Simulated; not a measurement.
# SeBGe4, PBEsol: a self-consistent calculation at fixed positions

Program: an electronic-structure code (development build), plane waves with its own PAW datasets. The cell is a known structure type with other elements put in, then strained and with its atoms displaced. It was generated, and needn't be a real material.

## Input

Lengths are in Å, energies in eV and positions fractional. Keys for the starting density, mixing and convergence are left out.

```yaml
crystal:
  lattice:
    - [0.016447, 5.70392, 0.005348]
    - [5.616101, 0.016447, 0.040925]
    - [2.78508, 2.856107, -4.280255]
  atoms:
    - { symbol: Se, position: [0.99083, 0.994704, 0.011993] }
    - { symbol: B, position: [0.741907, 0.246461, 0.508342] }
    - { symbol: Ge, position: [0.403331, 0.302365, 0.720513] }
    - { symbol: Ge, position: [0.693417, 0.111812, 0.288682] }
    - { symbol: Ge, position: [0.887719, 0.975843, 0.722767] }
    - { symbol: Ge, position: [0.017962, 0.598516, 0.28028] }
kpoints:
  mp_grid: { grid: [4, 4, 4], shift: [0.0, 0.5, 0.0] }
magnetization:
  spin_polarized: false
scf:
  occupations: { method: cold, width: 0.0749 }
  lower_state_search: "off"
hamiltonian:
  pseudopotentials: { kind: paw }
  xc: pbesol
basis:
  ecutwfc: 420
```

## Result

- Free energy: -22580.7453 eV per cell, -3763.4575 eV per atom (its zero depends on the PAW datasets)
- Energy extrapolated to zero smearing: -22580.7444 eV per cell
- Valence electrons: 75
- k-points at the start of the run: 32
- Spin: not polarised

Electrons near each atom are the smooth valence density's integral over a sphere (radii in Å: Se 1.40, B 1.15, Ge 1.40). The spheres may overlap, only waves up to 11 Å⁻¹ are summed, and the values aren't ionic charges.

| Atom | Electrons |
|---|---|
| Se 1 | 16.18 |
| B 2 | 3.61 |
| Ge 3 | 13.25 |
| Ge 4 | 13.40 |
| Ge 5 | 13.30 |
| Ge 6 | 13.31 |

Long-wave Fourier components of the smooth valence density, as its integral over the cell times exp(-iG·r), in electrons:

| h k l | d, Å | Re | Im |
|---|---|---|---|
| 1 0 0 | 4.758 | 20.0 | 13.5 |
| 1 0 1 | 4.750 | 20.8 | -13.0 |
| 0 1 0 | 4.734 | 20.5 | -11.8 |
| 0 1 1 | 4.672 | 20.1 | 12.2 |
| 0 0 1 | 4.303 | 1.83 | -0.68 |
| 1 1 1 | 4.013 | 9.13 | 1.45 |
| 1 -1 0 | 3.990 | 9.46 | -0.42 |
| 1 1 0 | 2.952 | 12.0 | 32.9 |
| 1 -1 1 | 2.939 | 13.6 | 31.2 |
| 1 1 2 | 2.918 | 11.7 | -32.0 |
| 1 -1 -1 | 2.913 | 12.3 | -30.5 |
| 2 0 1 | 2.852 | -14.7 | 1.78 |
| 0 2 1 | 2.808 | -15.1 | -0.72 |
| 0 1 -1 | 2.570 | 2.08 | -2.30 |

This state isn't known to be the ground state.
